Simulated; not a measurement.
# Ce2Pd5IrB2, a composed functional: a self-consistent calculation at fixed positions

Program: an electronic-structure code (development build), plane waves with its own PAW datasets. The cell is a crystal's, with a point defect. It was generated, and needn't be a real material.

## Input

Lengths are in Å, energies in eV and positions fractional. Keys for the starting density, mixing and convergence are left out.

```yaml
crystal:
  lattice:
    - [8.645629, -0.067728, -0.017413]
    - [-0.033864, 4.360647, 0.002973]
    - [-0.008706, 0.002973, 4.323337]
  atoms:
    - { symbol: Ce, position: [0.985378, 0.023514, 0.009724] }
    - { symbol: Ce, position: [0.487477, 0.02501, 0.996725] }
    - { symbol: Pd, position: [0.981345, 0.461205, 0.545066] }
    - { symbol: Pd, position: [0.49541, 0.54386, 0.494213] }
    - { symbol: Pd, position: [0.214949, 0.995149, 0.519116] }
    - { symbol: Pd, position: [0.77134, 0.986929, 0.507795] }
    - { symbol: Ir, position: [0.230875, 0.522913, 0.002431] }
    - { symbol: Pd, position: [0.729541, 0.480901, 0.018356] }
    - { symbol: B, position: [0.282466, 0.524392, 0.430124] }
    - { symbol: B, position: [0.75413, 0.537424, 0.548098] }
kpoints:
  mp_grid: { grid: [2, 4, 4], shift: [0.0, 0.5, 0.0] }
magnetization:
  spin_polarized: false
scf:
  occupations: { method: fermi_dirac }
  lower_state_search: standard
hamiltonian:
  pseudopotentials: { kind: paw }
  xc: { exchange: r2scan, correlation: pbesol }
basis:
  ecutwfc: 500
```

## Result

- Free energy: -60449.8908 eV per cell, -6044.9891 eV per atom (its zero depends on the PAW datasets)
- Energy extrapolated to zero smearing: -60449.6661 eV per cell
- Valence electrons: 137
- k-points at the start of the run: 16
- Spin: not polarised

Electrons near each atom are the smooth valence density's integral over a sphere (radii in Å: Ce 1.40, Pd 1.40, Ir 1.40, B 1.15). The spheres may overlap, only waves up to 11 Å⁻¹ are summed, and the values aren't ionic charges.

| Atom | Electrons |
|---|---|
| Ce 1 | 9.43 |
| Ce 2 | 9.29 |
| Pd 3 | 17.58 |
| Pd 4 | 17.69 |
| Pd 5 | 17.44 |
| Pd 6 | 17.62 |
| Ir 7 | 16.19 |
| Pd 8 | 17.55 |
| B 9 | 3.48 |
| B 10 | 3.24 |

Long-wave Fourier components of the smooth valence density, as its integral over the cell times exp(-iG·r), in electrons:

| h k l | d, Å | Re | Im |
|---|---|---|---|
| 1 0 0 | 8.645 | 5.13 | 3.04 |
| 0 1 0 | 4.360 | -16.1 | 0.80 |
| 0 0 1 | 4.323 | -19.0 | 3.52 |
| 2 0 0 | 4.322 | -14.9 | -1.51 |
| 1 -1 0 | 3.918 | 2.52 | 3.98 |
| 1 0 -1 | 3.873 | -4.68 | -4.78 |
| 1 1 0 | 3.869 | 8.56 | -8.86 |
| 1 0 1 | 3.861 | -3.69 | 4.46 |
| 2 -1 0 | 3.094 | -12.3 | 3.91 |
| 0 1 1 | 3.072 | -10.5 | -2.99 |
| 0 1 -1 | 3.068 | -11.9 | -4.55 |
| 2 0 -1 | 3.063 | -10.0 | -8.40 |
| 2 0 1 | 3.051 | -10.9 | -3.53 |
| 2 1 0 | 3.046 | -11.4 | -1.85 |

This state isn't known to be the ground state.
